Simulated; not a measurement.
# Br2O2Re2, PBE: a self-consistent calculation at fixed positions

Program: an electronic-structure code (development build), plane waves with its own PAW datasets. The cell is a known structure type with other elements put in, at an estimated volume. It was generated, and needn't be a real material.

## Input

Lengths are in Å, energies in eV and positions fractional. Keys for the starting density, mixing and convergence are left out.

```yaml
crystal:
  lattice:
    - [3.752058, 0.0, 0.0]
    - [0.0, 3.752058, 0.0]
    - [0.0, 0.0, 6.359739]
  atoms:
    - { symbol: Br, position: [0.0, 0.5, 0.635] }
    - { symbol: Br, position: [0.5, 0.0, 0.365] }
    - { symbol: O, position: [0.0, 0.0, 0.0] }
    - { symbol: O, position: [0.5, 0.5, 0.0] }
    - { symbol: Re, position: [0.0, 0.5, 0.18] }
    - { symbol: Re, position: [0.5, 0.0, 0.82] }
kpoints:
  mp_grid: { grid: [5, 5, 3], shift: [0.0, 0.0, 0.0] }
magnetization:
  spin_polarized: false
scf:
  occupations: { method: fermi_dirac }
  lower_state_search: "off"
hamiltonian:
  pseudopotentials: { kind: paw }
  xc: pbe
basis:
  ecutwfc: 420
```

## Result

- Free energy: -28429.4976 eV per cell, -4738.2496 eV per atom (its zero depends on the PAW datasets)
- Energy extrapolated to zero smearing: -28429.3815 eV per cell
- Valence electrons: 56
- k-points at the start of the run: 12
- Spin: not polarised

Electrons near each atom are the smooth valence density's integral over a sphere (radii in Å: Br 1.40, O 0.95, Re 1.40). The spheres may overlap, only waves up to 11 Å⁻¹ are summed, and the values aren't ionic charges.

| Atom | Electrons |
|---|---|
| Br 1 | 6.13 |
| Br 2 | 6.13 |
| O 3 | 5.62 |
| O 4 | 5.62 |
| Re 5 | 13.36 |
| Re 6 | 13.36 |

Long-wave Fourier components of the smooth valence density, as its integral over the cell times exp(-iG·r), in electrons:

| h k l | d, Å | Re | Im |
|---|---|---|---|
| 0 0 1 | 6.360 | 14.6 | 0.00 |
| 0 1 1 | 3.232 | 0.00 | 11.1 |
| 0 1 -1 | 3.232 | 0.00 | -11.1 |
| 1 0 1 | 3.232 | 0.00 | -11.1 |
| 1 0 -1 | 3.232 | 0.00 | 11.1 |
| 0 0 2 | 3.180 | -2.73 | 0.00 |
| 1 1 0 | 2.653 | -10.6 | 0.00 |
| 1 -1 0 | 2.653 | -10.6 | 0.00 |
| 1 1 1 | 2.449 | 4.34 | 0.00 |
| 1 1 -1 | 2.449 | 4.34 | 0.00 |
| 1 -1 1 | 2.449 | 4.34 | 0.00 |
| 1 -1 -1 | 2.449 | 4.34 | 0.00 |
| 0 1 2 | 2.426 | 0.00 | 13.0 |
| 0 1 -2 | 2.426 | 0.00 | -13.0 |

This state isn't known to be the ground state.
